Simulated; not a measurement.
# ErRh3B2, PBE: a self-consistent calculation at fixed positions

Program: an electronic-structure code (development build), plane waves with its own PAW datasets. The cell matches entry 1510670 of the Crystallography Open Database, at 1.037 times its volume per atom.

## Input

Lengths are in Å, energies in eV and positions fractional. Keys for the starting density, mixing and convergence are left out.

```yaml
crystal:
  lattice:
    - [2.71159435, 4.68127057, 0.0]
    - [2.71159435, -4.68127057, 0.0]
    - [0.01915019, 0.0, -3.13461926]
  atoms:
    - { symbol: Er, position: [0.0, 0.0, 0.0] }
    - { symbol: Rh, position: [0.5, 0.5, 0.5] }
    - { symbol: Rh, position: [0.5, 0.0, 0.5] }
    - { symbol: Rh, position: [0.0, 0.5, 0.5] }
    - { symbol: B, position: [0.336, 0.664, 0.0] }
    - { symbol: B, position: [0.664, 0.336, 0.0] }
kpoints:
  mp_grid: { grid: [4, 4, 6], shift: [0.5, 0.5, 0.0] }
magnetization:
  spin_polarized: true
scf:
  occupations: { method: fermi_dirac }
hamiltonian:
  pseudopotentials: { kind: paw }
  xc: pbe
basis:
  ecutwfc: 420
```

## Result

- Free energy: -31611.8312 eV per cell, -5268.6385 eV per atom (its zero depends on the PAW datasets)
- Energy extrapolated to zero smearing: -31611.7448 eV per cell
- Valence electrons: 79
- k-points at the start of the run: 32
- Spin: collinear
- Total spin moment of the cell: about 2.7 μB

Electrons near each atom are the smooth valence density's integral over a sphere (radii in Å: Er 1.40, Rh 1.40, B 1.15). The spheres may overlap, only waves up to 11 Å⁻¹ are summed, and the values aren't ionic charges. The spin moments are the program's own, from other spheres that don't overlap.

| Atom | Electrons | Spin moment, μB |
|---|---|---|
| Er 1 | 19.97 | 2.63 |
| Rh 2 | 16.66 | 0.01 |
| Rh 3 | 16.61 | 0.01 |
| Rh 4 | 16.61 | 0.01 |
| B 5 | 2.98 | -0.01 |
| B 6 | 2.98 | -0.01 |

Long-wave Fourier components of the smooth valence density, as its integral over the cell times exp(-iG·r), in electrons:

| h k l | d, Å | Re | Im |
|---|---|---|---|
| 0 1 0 | 4.693 | 1.89 | 0.00 |
| 1 0 0 | 4.693 | 1.89 | 0.00 |
| 1 -1 0 | 4.681 | 2.08 | 0.00 |
| 0 0 1 | 3.135 | -15.5 | 0.00 |
| 1 1 0 | 2.712 | 5.78 | 0.00 |
| 1 -2 0 | 2.705 | 5.77 | 0.00 |
| 2 -1 0 | 2.705 | 5.77 | 0.00 |
| 0 1 1 | 2.613 | 21.4 | 0.00 |
| 1 0 1 | 2.613 | 21.4 | 0.00 |
| 1 -1 1 | 2.605 | 21.5 | 0.00 |
| 1 -1 -1 | 2.605 | 21.5 | 0.00 |
| 0 1 -1 | 2.600 | 21.3 | 0.00 |
| 1 0 -1 | 2.600 | 21.3 | 0.00 |
| 0 2 0 | 2.346 | 36.0 | 0.00 |

This state isn't known to be the ground state. An open f shell has many self-consistent states, and a run often ends in a higher one.
